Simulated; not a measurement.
# CrRb2F6, PBE +U: a self-consistent calculation at fixed positions

Program: an electronic-structure code (development build), plane waves with its own PAW datasets. The cell is strained, with displaced atoms. It was generated, and needn't be a real material.

## Input

Lengths are in Å, energies in eV and positions fractional. Keys for the starting density, mixing and convergence are left out.

```yaml
crystal:
  lattice:
    - [0.004295, 4.256337, 4.14186]
    - [4.253057, -0.061068, 4.207223]
    - [4.302966, 4.371609, -0.110977]
  atoms:
    - { symbol: Cr, position: [0.991821, 0.999051, 0.003851] }
    - { symbol: Rb, position: [0.249291, 0.24363, 0.251951] }
    - { symbol: Rb, position: [0.750932, 0.741879, 0.745927] }
    - { symbol: F, position: [0.80293, 0.199005, 0.19979] }
    - { symbol: F, position: [0.193624, 0.811438, 0.193627] }
    - { symbol: F, position: [0.188339, 0.800903, 0.799533] }
    - { symbol: F, position: [0.803977, 0.211318, 0.789937] }
    - { symbol: F, position: [0.191954, 0.199614, 0.806088] }
    - { symbol: F, position: [0.804321, 0.79282, 0.204252] }
kpoints:
  mp_grid: { grid: [4, 4, 4], shift: [0.0, 0.5, 0.5] }
magnetization:
  spin_polarized: true
  magnetic_field: 241.8
scf:
  occupations: { method: fermi_dirac }
hamiltonian:
  pseudopotentials: { kind: paw }
  xc: pbe
  hubbard:
    projectors: all-electron-ortho-atomic
    sites: [{ species: Cr, l: d, u_eff: 1.67 }]
basis:
  ecutwfc: 420
```

## Result

- Free energy: -14767.5757 eV per cell, -1640.8417 eV per atom (its zero depends on the PAW datasets)
- Energy extrapolated to zero smearing: -14767.5686 eV per cell
- Valence electrons: 74
- k-points at the start of the run: 32
- Spin: collinear
- Total spin moment of the cell: about 2.0 μB

Electrons near each atom are the smooth valence density's integral over a sphere (radii in Å: Cr 1.40, Rb 1.40, F 0.96). The spheres may overlap, only waves up to 11 Å⁻¹ are summed, and the values aren't ionic charges. The spin moments are the program's own, from other spheres that don't overlap.

| Atom | Electrons | Spin moment, μB |
|---|---|---|
| Cr 1 | 17.74 | 1.42 |
| Rb 2 | 7.45 | 0.00 |
| Rb 3 | 7.45 | 0.00 |
| F 4 | 6.81 | 0.02 |
| F 5 | 6.81 | 0.03 |
| F 6 | 6.79 | 0.01 |
| F 7 | 6.78 | 0.03 |
| F 8 | 6.81 | 0.01 |
| F 9 | 6.82 | 0.02 |

Eigenvalues of the Hubbard occupation matrices (spin up; spin down):

- Cr 1 3d: 0.29 0.33 0.35 0.96 0.96; 0.18 0.19 0.23 0.30 0.31

Long-wave Fourier components of the smooth valence density, as the integral over the cell of the density times exp(-iG·r), in electrons:

| h k l | d, Å | Re | Im |
|---|---|---|---|
| 0 0 1 | 5.051 | 23.3 | -0.16 |
| 0 1 0 | 4.973 | 23.2 | -0.16 |
| 1 1 1 | 4.879 | 23.5 | 0.46 |
| 1 0 0 | 4.874 | 24.9 | 0.78 |
| 1 0 1 | 4.341 | 14.2 | -0.26 |
| 0 1 1 | 4.275 | 14.2 | -1.19 |
| 1 1 0 | 4.227 | 14.3 | -0.71 |
| 0 1 -1 | 3.093 | 11.0 | 1.20 |
| 1 1 2 | 3.065 | 10.8 | -0.40 |
| 1 -1 0 | 3.028 | 11.3 | -1.03 |
| 1 0 -1 | 3.022 | 11.4 | -0.46 |
| 1 2 1 | 2.991 | 10.3 | -0.28 |
| 2 1 1 | 2.968 | 11.1 | 1.73 |
| 1 0 2 | 2.650 | 5.95 | -0.96 |

This state isn't known to be the ground state.
